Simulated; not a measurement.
# O6V2Sr2, r2SCAN +U: a self-consistent calculation at fixed positions

Program: an electronic-structure code (development build), plane waves with its own PAW datasets. The cell is a known structure type with other elements put in, at an estimated volume, with no exact symmetry. It was generated, and needn't be a real material.

## Input

Lengths are in Å, energies in eV and positions fractional. Keys for the starting density, mixing and convergence are left out.

```yaml
crystal:
  lattice:
    - [8.245371, 5.45216, 0.0]
    - [2.910487, -5.45216, 0.0]
    - [-2.70353, 1.288353, 4.640121]
  atoms:
    - { symbol: O, position: [0.2897, 0.0649, 0.9717] }
    - { symbol: O, position: [0.7897, 0.5649, 0.9717] }
    - { symbol: V, position: [0.07275, 0.13595, 0.852], spin: 2.0 }
    - { symbol: V, position: [0.57275, 0.63595, 0.852], spin: 2.0 }
    - { symbol: O, position: [0.3874, 0.6238, 0.5628] }
    - { symbol: O, position: [0.8874, 0.1238, 0.5628] }
    - { symbol: O, position: [0.02065, 0.25275, 0.2073] }
    - { symbol: O, position: [0.52065, 0.75275, 0.2073] }
    - { symbol: Sr, position: [0.3252, 0.8962, 0.3612] }
    - { symbol: Sr, position: [0.8252, 0.3962, 0.3612] }
kpoints:
  mp_grid: { grid: [2, 4, 4], shift: [0.0, 0.0, 0.0] }
magnetization:
  spin_polarized: true
scf:
  occupations: { method: fermi_dirac }
hamiltonian:
  pseudopotentials: { kind: paw }
  xc: r2scan
  hubbard:
    projectors: all-electron-ortho-atomic
    sites: [{ species: V, l: d, u: 2.27, j: 0.53 }]
basis:
  ecutwfc: 500
```

## Result

- Free energy: -16350.3976 eV per cell, -1635.0398 eV per atom (its zero depends on the PAW datasets)
- Energy extrapolated to zero smearing: -16350.3818 eV per cell
- Valence electrons: 82
- k-points at the start of the run: 20
- Spin: collinear
- Total spin moment of the cell: about 2.0 μB

Electrons near each atom are the smooth valence density's integral over a sphere (radii in Å: O 0.95, V 1.40, Sr 1.40). The spheres may overlap, only waves up to 11 Å⁻¹ are summed, and the values aren't ionic charges. The spin moments are the program's own, from other spheres that don't overlap.

| Atom | Electrons | Spin moment, μB |
|---|---|---|
| O 1 | 5.40 | -0.59 |
| O 2 | 5.40 | -0.59 |
| V 3 | 11.79 | 1.62 |
| V 4 | 11.79 | 1.62 |
| O 5 | 5.49 | -0.40 |
| O 6 | 5.49 | -0.40 |
| O 7 | 5.50 | -0.39 |
| O 8 | 5.50 | -0.39 |
| Sr 9 | 7.96 | 0.00 |
| Sr 10 | 7.96 | 0.00 |

Long-wave Fourier components of the smooth valence density, as its integral over the cell times exp(-iG·r), in electrons:

| h k l | d, Å | Re | Im |
|---|---|---|---|
| 1 -1 0 | 5.253 | 10.8 | 13.7 |
| 0 0 1 | 4.640 | 7.21 | 1.57 |
| 1 1 -1 | 4.596 | -12.7 | -21.3 |
| 2 0 0 | 4.595 | 7.32 | 8.36 |
| 1 1 0 | 4.210 | 9.90 | -51.4 |
| 2 0 -1 | 4.074 | -8.44 | -24.9 |
| 1 -1 1 | 4.058 | 16.9 | 12.5 |
| 1 -1 -1 | 3.091 | 17.4 | -27.0 |
| 0 2 -1 | 3.058 | -24.5 | -19.9 |
| 3 -1 0 | 3.005 | 19.9 | 6.77 |
| 2 0 1 | 2.802 | 11.9 | -13.6 |
| 3 1 -1 | 2.787 | -8.15 | -11.0 |
| 1 1 -2 | 2.761 | -19.3 | 8.14 |
| 0 2 0 | 2.692 | -2.24 | -21.0 |

This state isn't known to be the ground state.
